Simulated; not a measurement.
# Si2OTa2Pb2, BLYP: a self-consistent calculation at fixed positions

Program: an electronic-structure code (development build), plane waves with its own PAW datasets. The cell is a known structure type with other elements put in, then strained and with its atoms displaced. It was generated, and needn't be a real material.

## Input

Lengths are in Å, energies in eV and positions fractional. Keys for the starting density, mixing and convergence are left out.

```yaml
crystal:
  lattice:
    - [2.535749, 4.454433, -0.010711]
    - [-2.473448, 4.418463, -0.054762]
    - [0.059388, -0.050961, 6.830868]
  atoms:
    - { symbol: Si, position: [0.982477, 0.985842, 0.260693] }
    - { symbol: Si, position: [0.974578, 0.013426, 0.738762] }
    - { symbol: O, position: [0.027558, 0.98487, 0.512014] }
    - { symbol: Ta, position: [0.337, 0.328776, 0.499187] }
    - { symbol: Ta, position: [0.636958, 0.658657, 0.50322] }
    - { symbol: Pb, position: [0.330967, 0.301115, 0.002178] }
    - { symbol: Pb, position: [0.683373, 0.660031, 0.99679] }
kpoints:
  mp_grid: { grid: [4, 4, 3], shift: [0.0, 0.0, 0.5] }
magnetization:
  spin_polarized: false
scf:
  occupations: { method: fermi_dirac }
  lower_state_search: "off"
hamiltonian:
  pseudopotentials: { kind: paw }
  xc: blyp
basis:
  ecutwfc: 420
```

## Result

- Free energy: -45622.4196 eV per cell, -6517.4885 eV per atom (its zero depends on the PAW datasets)
- Energy extrapolated to zero smearing: -45622.3220 eV per cell
- Valence electrons: 68
- k-points at the start of the run: 26
- Spin: not polarised

Electrons near each atom are the smooth valence density's integral over a sphere (radii in Å: Si 1.40, O 0.95, Ta 1.40, Pb 1.40). The spheres may overlap, only waves up to 11 Å⁻¹ are summed, and the values aren't ionic charges.

| Atom | Electrons |
|---|---|
| Si 1 | 3.58 |
| Si 2 | 4.28 |
| O 3 | 5.94 |
| Ta 4 | 11.02 |
| Ta 5 | 11.01 |
| Pb 6 | 12.13 |
| Pb 7 | 12.13 |

Long-wave Fourier components of the smooth valence density, as its integral over the cell times exp(-iG·r), in electrons:

| h k l | d, Å | Re | Im |
|---|---|---|---|
| 0 0 1 | 6.830 | -4.12 | 0.66 |
| 1 1 0 | 4.436 | -10.3 | -1.63 |
| 1 0 0 | 4.388 | -10.5 | -0.74 |
| 0 1 0 | 4.335 | -8.50 | -0.93 |
| 1 1 -1 | 3.746 | -10.5 | -0.12 |
| 1 0 1 | 3.705 | -3.96 | 2.18 |
| 0 1 -1 | 3.698 | -4.25 | -1.31 |
| 1 1 1 | 3.695 | -9.05 | 0.61 |
| 1 0 -1 | 3.679 | -3.04 | 1.65 |
| 0 1 1 | 3.623 | -4.61 | -0.80 |
| 0 0 2 | 3.415 | 33.8 | -0.83 |
| 1 1 -2 | 2.726 | -10.3 | -1.08 |
| 0 1 -2 | 2.712 | -8.90 | 0.07 |
| 1 0 2 | 2.705 | -10.5 | -1.74 |

This state isn't known to be the ground state.
